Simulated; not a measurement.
# Bi2Er4Te2Se5, RPBE +U: a self-consistent calculation at fixed positions

Program: an electronic-structure code (development build), plane waves with its own PAW datasets. The cell is a known structure type with other elements put in, at an estimated volume. It was generated, and needn't be a real material.

## Input

Lengths are in Å, energies in eV and positions fractional. Keys for the starting density, mixing and convergence are left out.

```yaml
crystal:
  lattice:
    - [2.120129, 3.672164, 0.0]
    - [-2.120129, 3.672164, 0.0]
    - [0.0, -2.448109, 23.794437]
  atoms:
    - { symbol: Bi, position: [0.54632, 0.54632, 0.63896] }
    - { symbol: Bi, position: [0.45368, 0.45368, 0.36104] }
    - { symbol: Er, position: [0.92812, 0.92812, 0.78436] }
    - { symbol: Er, position: [0.07188, 0.07188, 0.21564] }
    - { symbol: Er, position: [0.3094, 0.3094, 0.9282] }
    - { symbol: Er, position: [0.6906, 0.6906, 0.0718] }
    - { symbol: Te, position: [0.85456, 0.85456, 0.56368] }
    - { symbol: Te, position: [0.14544, 0.14544, 0.43632] }
    - { symbol: Se, position: [0.23765, 0.23765, 0.71295] }
    - { symbol: Se, position: [0.76235, 0.76235, 0.28705] }
    - { symbol: Se, position: [0.61879, 0.61879, 0.85637] }
    - { symbol: Se, position: [0.38121, 0.38121, 0.14363] }
    - { symbol: Se, position: [0.0, 0.0, 0.0] }
kpoints:
  mp_grid: { grid: [5, 5, 1], shift: [0.5, 0.5, 0.5] }
magnetization:
  spin_polarized: false
scf:
  occupations: { method: fermi_dirac }
hamiltonian:
  pseudopotentials: { kind: paw }
  xc: rpbe
  hubbard: { projectors: atomic, sites: [{ species: Er, l: f, u_eff: 5.3 }] }
basis:
  ecutwfc: 420
```

## Result

- Free energy: -114579.5768 eV per cell, -8813.8136 eV per atom (its zero depends on the PAW datasets)
- Energy extrapolated to zero smearing: -114579.5752 eV per cell
- Valence electrons: 230
- k-points at the start of the run: 9
- Spin: not polarised

Electrons near each atom are the smooth valence density's integral over a sphere (radii in Å: Bi 1.40, Er 1.40, Te 1.40, Se 1.40). The spheres may overlap, only waves up to 11 Å⁻¹ are summed, and the values aren't ionic charges.

| Atom | Electrons |
|---|---|
| Bi 1 | 12.69 |
| Bi 2 | 12.69 |
| Er 3 | 20.03 |
| Er 4 | 20.03 |
| Er 5 | 20.03 |
| Er 6 | 20.03 |
| Te 7 | 14.08 |
| Te 8 | 14.08 |
| Se 9 | 15.12 |
| Se 10 | 15.12 |
| Se 11 | 15.18 |
| Se 12 | 15.18 |
| Se 13 | 15.18 |

Eigenvalues of the Hubbard occupation matrices (for one spin):

- Er 3 4f: 0.00 0.99 0.99 0.99 1.00 1.00 1.00
- Er 4 4f: 0.00 0.99 0.99 0.99 1.00 1.00 1.00
- Er 5 4f: 0.00 0.99 0.99 0.99 1.00 1.00 1.00
- Er 6 4f: 0.00 0.99 0.99 0.99 1.00 1.00 1.00

Long-wave Fourier components of the smooth valence density, as its integral over the cell times exp(-iG·r), in electrons:

| h k l | d, Å | Re | Im |
|---|---|---|---|
| 0 0 1 | 23.794 | 28.6 | 0.00 |
| 0 0 2 | 11.897 | -15.3 | 0.00 |
| 0 0 3 | 7.931 | 3.87 | 0.00 |
| 0 0 4 | 5.949 | -1.96 | 0.00 |
| 0 0 5 | 4.759 | 10.5 | 0.00 |
| 0 0 6 | 3.966 | -22.2 | 0.00 |
| 1 0 0 | 3.667 | 8.96 | 0.00 |
| 1 1 -1 | 3.667 | 8.96 | 0.00 |
| 0 1 0 | 3.667 | 8.96 | 0.00 |
| 1 0 -1 | 3.653 | -3.59 | 0.00 |
| 1 1 0 | 3.653 | -3.59 | 0.00 |
| 0 1 -1 | 3.653 | -3.59 | 0.00 |
| 1 0 1 | 3.597 | -5.29 | 0.00 |
| 1 1 -2 | 3.597 | -5.29 | 0.00 |

This state isn't known to be the ground state.
